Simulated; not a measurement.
# CuN3, a composed functional: a self-consistent calculation at fixed positions

Program: an electronic-structure code (development build), plane waves with its own PAW datasets. The cell is a known structure type with other elements put in, then strained and with its atoms displaced. It was generated, and needn't be a real material.

## Input

Lengths are in Å, energies in eV and positions fractional. Keys for the starting density, mixing and convergence are left out.

```yaml
crystal:
  lattice:
    - [3.245734, 0.029966, 0.000171]
    - [0.029966, 3.146563, 0.017943]
    - [0.000171, 0.017943, 3.094566]
  atoms:
    - { symbol: Cu, position: [0.982739, 0.036135, 0.00895] }
    - { symbol: "N", position: [0.019285, 0.500242, 0.533265] }
    - { symbol: "N", position: [0.489235, 0.997571, 0.517343] }
    - { symbol: "N", position: [0.547927, 0.458246, 0.068624] }
kpoints:
  mp_grid: { grid: [4, 4, 4], shift: [0, 0, 0] }
magnetization:
  spin_polarized: false
scf:
  occupations: { method: fermi_dirac }
hamiltonian:
  pseudopotentials: { kind: paw }
  xc: { preset: r2scan0, exx: 0.18 }
basis:
  ecutwfc: 500
```

## Result

The hybrid ran on the mesh above. Its free energy and density were then corrected to a 6×6×6 mesh, by adding the change that an r2SCAN run showed between the two meshes.

- Free energy: -7769.6903 eV per cell, -1942.4226 eV per atom (its zero depends on the PAW datasets)
- Valence electrons: 34
- k-points at the start of the run: 36
- Spin: not polarised

Electrons near each atom are the smooth valence density's integral over a sphere (radii in Å: Cu 1.40, N 1.02). The spheres may overlap, only waves up to 11 Å⁻¹ are summed, and the values aren't ionic charges.

| Atom | Electrons |
|---|---|
| Cu 1 | 19.17 |
| N 2 | 4.47 |
| N 3 | 4.45 |
| N 4 | 4.45 |

Long-wave Fourier components of the smooth valence density, as its integral over the cell times exp(-iG·r), in electrons:

| h k l | d, Å | Re | Im |
|---|---|---|---|
| 1 0 0 | 3.245 | 11.7 | 2.00 |
| 0 1 0 | 3.146 | 11.2 | -4.14 |
| 0 0 1 | 3.094 | 11.2 | -1.13 |
| 1 1 0 | 2.280 | 10.1 | -1.50 |
| 1 0 -1 | 2.240 | 9.89 | 1.96 |
| 1 0 1 | 2.240 | 10.7 | 2.87 |
| 1 -1 0 | 2.238 | 9.01 | 3.08 |
| 0 1 1 | 2.219 | 9.54 | -3.36 |
| 0 1 -1 | 2.193 | 10.2 | -3.39 |
| 1 1 1 | 1.843 | 15.2 | -3.18 |
| 1 1 -1 | 1.829 | 15.4 | 0.40 |
| 1 -1 -1 | 1.821 | 14.5 | 4.24 |
| 1 -1 1 | 1.806 | 14.1 | 1.01 |
| 2 0 0 | 1.623 | 12.7 | 1.23 |

This state isn't known to be the ground state.
